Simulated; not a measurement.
# Ga2Li3Ir2, a composed functional: a self-consistent calculation at fixed positions

Program: an electronic-structure code (development build), plane waves with its own PAW datasets. The cell is a crystal's, with a point defect. It was generated, and needn't be a real material.

## Input

Lengths are in Å, energies in eV and positions fractional. Keys for the starting density, mixing and convergence are left out.

```yaml
crystal:
  lattice:
    - [-6.092358, 3.052209, 2.906952]
    - [3.109557, -0.032511, 3.066219]
    - [3.085023, 3.137873, -0.007977]
  atoms:
    - { symbol: Ga, position: [0.029915, 0.040521, 0.026047] }
    - { symbol: Ga, position: [0.513155, 0.523843, 0.504234] }
    - { symbol: Li, position: [0.14892, 0.392527, 0.306795] }
    - { symbol: Li, position: [0.393937, 0.120718, 0.116679] }
    - { symbol: Li, position: [0.86725, 0.623289, 0.632175] }
    - { symbol: Ir, position: [0.267635, 0.749839, 0.760548] }
    - { symbol: Ir, position: [0.761495, 0.255169, 0.276232] }
kpoints:
  mp_grid: { grid: [3, 5, 5], shift: [0.5, 0.0, 0.0] }
magnetization:
  spin_polarized: false
scf:
  occupations: { method: fermi_dirac }
  lower_state_search: "off"
hamiltonian:
  pseudopotentials: { kind: paw }
  xc:
    exchange: { pbe: { weight: 1.0, kappa: 0.889, mu: 0.2151 } }
    correlation: lyp
basis:
  ecutwfc: 420
```

## Result

- Free energy: -32012.4053 eV per cell, -4573.2008 eV per atom (its zero depends on the PAW datasets)
- Energy extrapolated to zero smearing: -32012.3451 eV per cell
- Valence electrons: 69
- k-points at the start of the run: 38
- Spin: not polarised

Electrons near each atom are the smooth valence density's integral over a sphere (radii in Å: Ga 1.40, Li 1.40, Ir 1.40). The spheres may overlap, only waves up to 11 Å⁻¹ are summed, and the values aren't ionic charges.

| Atom | Electrons |
|---|---|
| Ga 1 | 11.84 |
| Ga 2 | 11.80 |
| Li 3 | 3.28 |
| Li 4 | 3.17 |
| Li 5 | 3.06 |
| Ir 6 | 15.78 |
| Ir 7 | 15.70 |

Long-wave Fourier components of the smooth valence density, as its integral over the cell times exp(-iG·r), in electrons:

| h k l | d, Å | Re | Im |
|---|---|---|---|
| 1 0 0 | 6.949 | 0.52 | -2.98 |
| 0 0 1 | 3.782 | -1.87 | -3.08 |
| 1 -1 -1 | 3.729 | -0.68 | 0.43 |
| 0 1 0 | 3.717 | -2.25 | -2.30 |
| 1 -1 0 | 3.604 | -3.65 | 1.09 |
| 1 0 -1 | 3.564 | -2.42 | -3.75 |
| 0 1 1 | 3.554 | -4.74 | -4.89 |
| 2 0 0 | 3.475 | -3.99 | 0.97 |
| 1 0 1 | 3.123 | 32.4 | -8.91 |
| 2 -1 -1 | 3.071 | 33.3 | 0.94 |
| 1 1 0 | 3.027 | 31.4 | -7.57 |
| 2 -1 0 | 2.851 | 2.94 | 0.31 |
| 1 1 1 | 2.796 | -1.07 | -1.02 |
| 2 0 -1 | 2.785 | 3.83 | -0.17 |

This state isn't known to be the ground state.
